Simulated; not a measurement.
# Hg2Cl2Se2, r2SCAN: a self-consistent calculation at fixed positions

Program: an electronic-structure code (development build), plane waves with its own PAW datasets. The cell is a known structure type with other elements put in, at an estimated volume. It was generated, and needn't be a real material.

## Input

Lengths are in Å, energies in eV and positions fractional. Keys for the starting density, mixing and convergence are left out.

```yaml
crystal:
  lattice:
    - [6.315045, 0.0, 0.0]
    - [0.0, 4.328289, 0.0]
    - [-0.205163, 0.0, 8.836653]
  atoms:
    - { symbol: Hg, position: [0.049, 0.25, 0.202] }
    - { symbol: Hg, position: [0.951, 0.75, 0.798] }
    - { symbol: Cl, position: [0.737, 0.25, 0.027] }
    - { symbol: Cl, position: [0.263, 0.75, 0.973] }
    - { symbol: Se, position: [0.351, 0.25, 0.364] }
    - { symbol: Se, position: [0.649, 0.75, 0.636] }
kpoints:
  mp_grid: { grid: [3, 4, 2], shift: [0.0, 0.0, 0.0] }
magnetization:
  spin_polarized: false
scf:
  occupations: { method: fermi_dirac }
  lower_state_search: "off"
hamiltonian:
  pseudopotentials: { kind: paw }
  xc: r2scan
basis:
  ecutwfc: 500
```

## Result

- Free energy: -40778.7575 eV per cell, -6796.4596 eV per atom (its zero depends on the PAW datasets)
- Energy extrapolated to zero smearing: -40778.6270 eV per cell
- Valence electrons: 86
- k-points at the start of the run: 12
- Spin: not polarised

Electrons near each atom are the smooth valence density's integral over a sphere (radii in Å: Hg 1.40, Cl 1.28, Se 1.40). The spheres may overlap, only waves up to 11 Å⁻¹ are summed, and the values aren't ionic charges.

| Atom | Electrons |
|---|---|
| Hg 1 | 18.55 |
| Hg 2 | 18.55 |
| Cl 3 | 6.14 |
| Cl 4 | 6.14 |
| Se 5 | 14.80 |
| Se 6 | 14.80 |

Long-wave Fourier components of the smooth valence density, as its integral over the cell times exp(-iG·r), in electrons:

| h k l | d, Å | Re | Im |
|---|---|---|---|
| 0 0 1 | 8.837 | 4.03 | 0.00 |
| 1 0 0 | 6.313 | 15.4 | 0.00 |
| 1 0 -1 | 5.194 | 43.8 | 0.00 |
| 1 0 1 | 5.082 | -5.36 | 0.00 |
| 0 0 2 | 4.418 | -19.9 | 0.00 |
| 0 1 1 | 3.887 | -48.6 | 0.00 |
| 0 1 -1 | 3.887 | 48.6 | 0.00 |
| 1 0 -2 | 3.660 | -38.4 | 0.00 |
| 1 0 2 | 3.581 | -3.55 | 0.00 |
| 1 1 0 | 3.570 | -19.3 | 0.00 |
| 1 -1 0 | 3.570 | 19.3 | 0.00 |
| 1 1 -1 | 3.325 | 31.7 | 0.00 |
| 1 -1 -1 | 3.325 | -31.7 | 0.00 |
| 1 1 1 | 3.295 | 3.35 | 0.00 |

This state isn't known to be the ground state.
